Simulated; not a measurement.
# Au3In3Yb3, PBE: a self-consistent calculation at fixed positions

Program: an electronic-structure code (development build), plane waves with its own PAW datasets. The cell is a slab in vacuum. It was generated, and needn't be a real material.

## Input

Lengths are in Å, energies in eV and positions fractional. Keys for the starting density, mixing and convergence are left out.

```yaml
crystal:
  lattice:
    - [3.883733, 0.0, 0.0]
    - [-0.06939, -7.780985, 0.0]
    - [0.0, 0.0, 18.717723]
  atoms:
    - { symbol: Au, position: [0.980811, 0.277494, 0.253096] }
    - { symbol: Au, position: [0.932931, 0.264304, 0.015632] }
    - { symbol: Au, position: [0.590798, 0.828656, 0.139128] }
    - { symbol: In, position: [0.998407, 0.703964, 0.038353] }
    - { symbol: In, position: [0.002356, 0.059728, 0.120707] }
    - { symbol: In, position: [0.018952, 0.699495, 0.219978] }
    - { symbol: Yb, position: [0.597945, 0.993, 0.281362] }
    - { symbol: Yb, position: [0.557648, 0.397328, 0.138604] }
    - { symbol: Yb, position: [0.444598, 0.506494, 0.34012] }
kpoints:
  mp_grid: { grid: [5, 3, 1], shift: [0.5, 0.5, 0.0] }
magnetization:
  spin_polarized: false
scf:
  occupations: { method: fermi_dirac }
  lower_state_search: "off"
hamiltonian:
  pseudopotentials: { kind: paw }
  xc: pbe
basis:
  ecutwfc: 420
```

## Result

- Free energy: -97626.9215 eV per cell, -10847.4357 eV per atom (its zero depends on the PAW datasets)
- Energy extrapolated to zero smearing: -97626.7390 eV per cell
- Valence electrons: 168
- k-points at the start of the run: 8
- Spin: not polarised

Electrons near each atom are the smooth valence density's integral over a sphere (radii in Å: Au 1.40, In 1.40, Yb 1.40). The spheres may overlap, only waves up to 11 Å⁻¹ are summed, and the values aren't ionic charges.

| Atom | Electrons |
|---|---|
| Au 1 | 17.91 |
| Au 2 | 17.78 |
| Au 3 | 18.18 |
| In 4 | 11.38 |
| In 5 | 11.71 |
| In 6 | 11.67 |
| Yb 7 | 22.06 |
| Yb 8 | 22.02 |
| Yb 9 | 21.97 |

Long-wave Fourier components of the smooth valence density, as its integral over the cell times exp(-iG·r), in electrons:

| h k l | d, Å | Re | Im |
|---|---|---|---|
| 0 0 1 | 18.718 | 52.4 | -121 |
| 0 0 2 | 9.359 | -38.1 | -35.9 |
| 0 1 0 | 7.781 | -10.1 | -12.8 |
| 0 1 1 | 7.185 | -1.15 | -2.32 |
| 0 1 -1 | 7.185 | 8.84 | -10.8 |
| 0 0 3 | 6.239 | 12.4 | 1.64 |
| 0 1 2 | 5.983 | -3.86 | -11.6 |
| 0 1 -2 | 5.983 | -9.46 | 7.34 |
| 0 1 3 | 4.868 | -3.28 | 1.96 |
| 0 1 -3 | 4.868 | -15.8 | -24.8 |
| 0 0 4 | 4.679 | 1.01 | -27.2 |
| 0 1 4 | 4.010 | 12.3 | -14.9 |
| 0 1 -4 | 4.010 | 22.6 | -11.8 |
| 0 2 0 | 3.890 | -1.02 | 20.4 |

This state isn't known to be the ground state.
